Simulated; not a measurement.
# CoO3Pb, PBE +U: a self-consistent calculation at fixed positions

Program: an electronic-structure code (development build), plane waves with its own PAW datasets. The cell is a known structure type with other elements put in, at an estimated volume. It was generated, and needn't be a real material.

## Input

Lengths are in Å, energies in eV and positions fractional. Keys for the starting density, mixing and convergence are left out.

```yaml
crystal:
  lattice:
    - [3.83184385, 0.0, 0.0]
    - [0.0, 3.83184385, 0.0]
    - [0.0, 0.0, 3.83184385]
  atoms:
    - { symbol: Co, position: [0.0, 0.0, 0.0], spin: 5.0 }
    - { symbol: O, position: [0.5, 0.0, 0.0] }
    - { symbol: O, position: [0.0, 0.5, 0.0] }
    - { symbol: O, position: [0.0, 0.0, 0.5] }
    - { symbol: Pb, position: [0.5, 0.5, 0.5] }
kpoints:
  mp_grid: { grid: [5, 5, 5], shift: [0.5, 0.5, 0.5] }
magnetization:
  spin_polarized: true
scf:
  occupations: { method: gaussian, width: 0.0742 }
hamiltonian:
  pseudopotentials: { kind: paw }
  xc: pbe
  hubbard:
    projectors: all-electron-ortho-atomic
    sites: [{ species: Co, l: d, u_eff: 4.99 }]
basis:
  ecutwfc: 420
```

## Result

- Free energy: -18728.6596 eV per cell, -3745.7319 eV per atom (its zero depends on the PAW datasets)
- Energy extrapolated to zero smearing: -18728.6583 eV per cell
- Valence electrons: 49
- k-points at the start of the run: 63 (the crystal's symmetry wasn't imposed)
- Spin: collinear
- Total spin moment of the cell: about 1.7 μB

Electrons near each atom are the smooth valence density's integral over a sphere (radii in Å: Co 1.39, O 0.95, Pb 1.40). The spheres may overlap, only waves up to 11 Å⁻¹ are summed, and the values aren't ionic charges. The spin moments are the program's own, from other spheres that don't overlap.

| Atom | Electrons | Spin moment, μB |
|---|---|---|
| Co 1 | 17.69 | 1.97 |
| O 2 | 5.63 | -0.11 |
| O 3 | 5.63 | -0.11 |
| O 4 | 5.63 | -0.11 |
| Pb 5 | 11.68 | -0.03 |

Eigenvalues of the Hubbard occupation matrices (spin up; spin down):

- Co 1 3d: 0.82 0.82 0.99 0.99 0.99; 0.12 0.23 0.23 0.97 0.97

Long-wave Fourier components of the smooth valence density, as the integral over the cell of the density times exp(-iG·r), in electrons:

| h k l | d, Å | Re | Im |
|---|---|---|---|
| 0 0 1 | 3.832 | 9.60 | 0.00 |
| 0 1 0 | 3.832 | 9.60 | 0.00 |
| 1 0 0 | 3.832 | 9.60 | 0.00 |
| 0 1 1 | 2.709 | 14.2 | 0.00 |
| 0 1 -1 | 2.709 | 14.2 | 0.00 |
| 1 0 1 | 2.709 | 14.2 | 0.00 |
| 1 0 -1 | 2.709 | 14.2 | 0.00 |
| 1 1 0 | 2.709 | 14.2 | 0.00 |
| 1 -1 0 | 2.709 | 14.2 | 0.00 |
| 1 1 1 | 2.212 | -5.04 | 0.00 |
| 1 1 -1 | 2.212 | -5.04 | 0.00 |
| 1 -1 1 | 2.212 | -5.04 | 0.00 |
| 1 -1 -1 | 2.212 | -4.96 | 0.00 |
| 0 0 2 | 1.916 | 21.6 | 0.00 |

This state isn't known to be the ground state.
